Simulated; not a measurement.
# F4Cl4Sn4Si, a composed functional: a self-consistent calculation at fixed positions

Program: an electronic-structure code (development build), plane waves with its own PAW datasets. The cell is a crystal's, with a point defect. It was generated, and needn't be a real material.

## Input

Lengths are in Å, energies in eV and positions fractional. Keys for the starting density, mixing and convergence are left out.

```yaml
crystal:
  lattice:
    - [6.498859, -0.101599, -0.038874]
    - [-0.072393, 4.478177, 0.030706]
    - [-0.064321, 0.071304, 10.311185]
  atoms:
    - { symbol: F, position: [0.389548, 0.236616, 0.53679] }
    - { symbol: F, position: [0.101376, 0.756559, 0.011262] }
    - { symbol: F, position: [0.911861, 0.282009, 0.98374] }
    - { symbol: F, position: [0.591633, 0.753325, 0.482087] }
    - { symbol: Cl, position: [0.401847, 0.258261, 0.866341] }
    - { symbol: Cl, position: [0.098039, 0.756917, 0.351384] }
    - { symbol: Cl, position: [0.89881, 0.262686, 0.63518] }
    - { symbol: Cl, position: [0.612285, 0.767092, 0.138748] }
    - { symbol: Sn, position: [0.192782, 0.245004, 0.078784] }
    - { symbol: Sn, position: [0.288965, 0.778745, 0.595073] }
    - { symbol: Sn, position: [0.701195, 0.234248, 0.418561] }
    - { symbol: Sn, position: [0.779349, 0.75277, 0.924022] }
    - { symbol: Si, position: [0.345946, 0.353039, 0.354547] }
kpoints:
  mp_grid: { grid: [3, 4, 2], shift: [0.0, 0.0, 0.0] }
magnetization:
  spin_polarized: false
scf:
  occupations: { method: fermi_dirac, width: 0.019 }
  lower_state_search: "off"
hamiltonian:
  pseudopotentials: { kind: paw }
  xc: { exchange: b88, correlation: vwn5 }
total_charge: 1
basis:
  ecutwfc: 420
```

## Result

- Free energy: -32754.2037 eV per cell, -2519.5541 eV per atom (its zero depends on the PAW datasets)
- Energy extrapolated to zero smearing: -32754.1984 eV per cell
- Valence electrons: 115
- k-points at the start of the run: 14
- Spin: not polarised

Electrons near each atom are the smooth valence density's integral over a sphere (radii in Å: F 0.96, Cl 1.28, Sn 1.40, Si 1.40). The spheres may overlap, only waves up to 11 Å⁻¹ are summed, and the values aren't ionic charges.

| Atom | Electrons |
|---|---|
| F 1 | 6.76 |
| F 2 | 6.70 |
| F 3 | 6.73 |
| F 4 | 6.70 |
| Cl 5 | 6.19 |
| Cl 6 | 6.18 |
| Cl 7 | 6.19 |
| Cl 8 | 6.23 |
| Sn 9 | 12.02 |
| Sn 10 | 11.91 |
| Sn 11 | 12.09 |
| Sn 12 | 11.94 |
| Si 13 | 3.15 |

Long-wave Fourier components of the smooth valence density, as its integral over the cell times exp(-iG·r), in electrons:

| h k l | d, Å | Re | Im |
|---|---|---|---|
| 0 0 1 | 10.310 | -0.55 | -1.48 |
| 1 0 0 | 6.496 | -1.18 | -2.42 |
| 1 0 -1 | 5.526 | 20.3 | 1.63 |
| 1 0 1 | 5.467 | 21.1 | 1.00 |
| 0 0 2 | 5.155 | 42.4 | 0.17 |
| 0 1 0 | 4.476 | 1.87 | -1.80 |
| 0 1 1 | 4.126 | -5.43 | 2.03 |
| 0 1 -1 | 4.086 | 0.46 | 1.53 |
| 1 0 -2 | 4.062 | 24.5 | 3.87 |
| 1 0 2 | 4.015 | -22.3 | -0.08 |
| 1 -1 0 | 3.742 | 0.32 | -0.38 |
| 1 1 0 | 3.632 | -3.46 | -1.60 |
| 1 -1 -1 | 3.538 | 21.3 | 3.24 |
| 1 -1 1 | 3.497 | 24.3 | -0.28 |

This state isn't known to be the ground state.
